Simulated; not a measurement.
# Se8Sr4Ge2, PBEsol: a self-consistent calculation at fixed positions

Program: an electronic-structure code (development build), plane waves with its own PAW datasets. The cell is a slab in vacuum. It was generated, and needn't be a real material.

## Input

Lengths are in Å, energies in eV and positions fractional. Keys for the starting density, mixing and convergence are left out.

```yaml
crystal:
  lattice:
    - [10.274291, 0.0, 0.0]
    - [0.078874, 6.461751, 0.0]
    - [0.0, 0.0, 22.90042745]
  atoms:
    - { symbol: Se, position: [0.458814, 0.020327, 0.46448697] }
    - { symbol: Se, position: [0.565307, 0.271728, 0.62298689] }
    - { symbol: Se, position: [0.082185, 0.020958, 0.45886914] }
    - { symbol: Se, position: [0.95818, 0.259726, 0.61729004] }
    - { symbol: Sr, position: [0.780177, 0.172537, 0.51859602] }
    - { symbol: Sr, position: [0.268287, 0.624743, 0.40864353] }
    - { symbol: Se, position: [0.778559, 0.681032, 0.49296305] }
    - { symbol: Se, position: [0.289101, 0.449875, 0.52477513] }
    - { symbol: Ge, position: [0.738312, 0.738806, 0.38058291] }
    - { symbol: Ge, position: [0.24799, 0.129727, 0.50612535] }
    - { symbol: Se, position: [0.731574, 0.054357, 0.37701311] }
    - { symbol: Se, position: [0.295595, 0.897779, 0.6179385] }
    - { symbol: Sr, position: [0.040218, 0.746768, 0.57356371] }
    - { symbol: Sr, position: [0.536536, 0.676847, 0.57977623] }
kpoints:
  mp_grid: { grid: [2, 3, 1], shift: [0.5, 0.5, 0.0] }
magnetization:
  spin_polarized: false
scf:
  occupations: { method: fermi_dirac }
hamiltonian:
  pseudopotentials: { kind: paw }
  xc: pbesol
basis:
  ecutwfc: 420
```

## Result

- Free energy: -65877.4835 eV per cell, -4705.5345 eV per atom (its zero depends on the PAW datasets)
- Energy extrapolated to zero smearing: -65877.3573 eV per cell
- Valence electrons: 196
- k-points at the start of the run: 3
- Spin: not polarised

Electrons near each atom are the smooth valence density's integral over a sphere (radii in Å: Se 1.40, Sr 1.40, Ge 1.40). The spheres may overlap, only waves up to 11 Å⁻¹ are summed, and the values aren't ionic charges.

| Atom | Electrons |
|---|---|
| Se 1 | 14.89 |
| Se 2 | 14.79 |
| Se 3 | 15.16 |
| Se 4 | 14.78 |
| Sr 5 | 7.99 |
| Sr 6 | 7.93 |
| Se 7 | 14.99 |
| Se 8 | 15.21 |
| Ge 9 | 13.08 |
| Ge 10 | 13.33 |
| Se 11 | 15.25 |
| Se 12 | 14.83 |
| Sr 13 | 7.97 |
| Sr 14 | 8.03 |

Long-wave Fourier components of the smooth valence density, as its integral over the cell times exp(-iG·r), in electrons:

| h k l | d, Å | Re | Im |
|---|---|---|---|
| 0 0 1 | 22.900 | -168 | 11.8 |
| 0 0 2 | 11.450 | 99.3 | -16.6 |
| 1 0 0 | 10.274 | -8.17 | -0.54 |
| 1 0 1 | 9.373 | 23.7 | 4.41 |
| 1 0 -1 | 9.373 | -12.2 | 6.92 |
| 1 0 2 | 7.647 | -24.8 | -15.6 |
| 1 0 -2 | 7.647 | 24.4 | -18.6 |
| 0 0 3 | 7.633 | -26.1 | 11.6 |
| 0 1 0 | 6.462 | 34.1 | -3.64 |
| 0 1 1 | 6.219 | -11.6 | -7.79 |
| 0 1 -1 | 6.219 | -45.3 | 12.2 |
| 1 0 3 | 6.127 | 11.4 | 25.7 |
| 1 0 -3 | 6.127 | -21.0 | 26.8 |
| 0 0 4 | 5.725 | -17.9 | 0.27 |

This state isn't known to be the ground state.
